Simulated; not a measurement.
# MnF3, a composed functional: a self-consistent calculation at fixed positions

Program: an electronic-structure code (development build), plane waves with its own PAW datasets. The system is an isolated atom, molecule or cluster in a periodic box.

## Input

Lengths are in Å, energies in eV and positions fractional. Keys for the starting density, mixing and convergence are left out.

```yaml
crystal:
  lattice:
    - [13.598571, 0.0, 0.0]
    - [0.0, 13.774502, 0.0]
    - [0.0, 0.0, 12.203929]
  atoms:
    - { symbol: Mn, position: [0.458439148, 0.525255776, 0.454198664] }
    - { symbol: F, position: [0.435954965, 0.400790544, 0.498135442] }
    - { symbol: F, position: [0.594024257, 0.531574447, 0.452369876] }
    - { symbol: F, position: [0.405975743, 0.599209456, 0.547630124] }
kpoints:
  mp_grid: { grid: [1, 1, 1], shift: [0.0, 0.0, 0.0] }
magnetization:
  spin_polarized: false
scf:
  occupations: { method: gaussian, width: 0.1265 }
  lower_state_search: "off"
hamiltonian:
  pseudopotentials: { kind: paw }
  xc: { exchange: r2scan, correlation: pbe }
basis:
  ecutwfc: 500
```

## Result

- Free energy: -6328.8984 eV per cell, -1582.2246 eV per atom (its zero depends on the PAW datasets)
- Energy extrapolated to zero smearing: -6328.8273 eV per cell
- Valence electrons: 36
- k-points at the start of the run: 1
- Spin: not polarised

Electrons near each atom are the smooth valence density's integral over a sphere (radii in Å: Mn 1.40, F 0.96). The spheres may overlap, only waves up to 11 Å⁻¹ are summed, and the values aren't ionic charges.

| Atom | Electrons |
|---|---|
| Mn 1 | 15.31 |
| F 2 | 6.67 |
| F 3 | 6.67 |
| F 4 | 6.74 |

Long-wave Fourier components of the smooth valence density, as its integral over the cell times exp(-iG·r), in electrons:

| h k l | d, Å | Re | Im |
|---|---|---|---|
| 0 1 0 | 13.774 | -32.4 | 3.57 |
| 1 0 0 | 13.599 | -31.9 | -6.35 |
| 0 0 1 | 12.204 | -34.1 | -3.99 |
| 1 1 0 | 9.677 | 29.3 | 2.19 |
| 1 -1 0 | 9.677 | 28.4 | 7.86 |
| 0 1 1 | 9.134 | 30.4 | 1.04 |
| 0 1 -1 | 9.134 | 30.9 | -7.37 |
| 1 0 1 | 9.083 | 31.5 | 9.86 |
| 1 0 -1 | 9.083 | 29.0 | 2.30 |
| 1 1 1 | 7.583 | -28.6 | -5.50 |
| 1 1 -1 | 7.583 | -26.7 | 0.87 |
| 1 -1 1 | 7.583 | -28.1 | -12.0 |
| 1 -1 -1 | 7.583 | -25.8 | -2.61 |
| 0 2 0 | 6.887 | 23.3 | -6.72 |

This state isn't known to be the ground state.
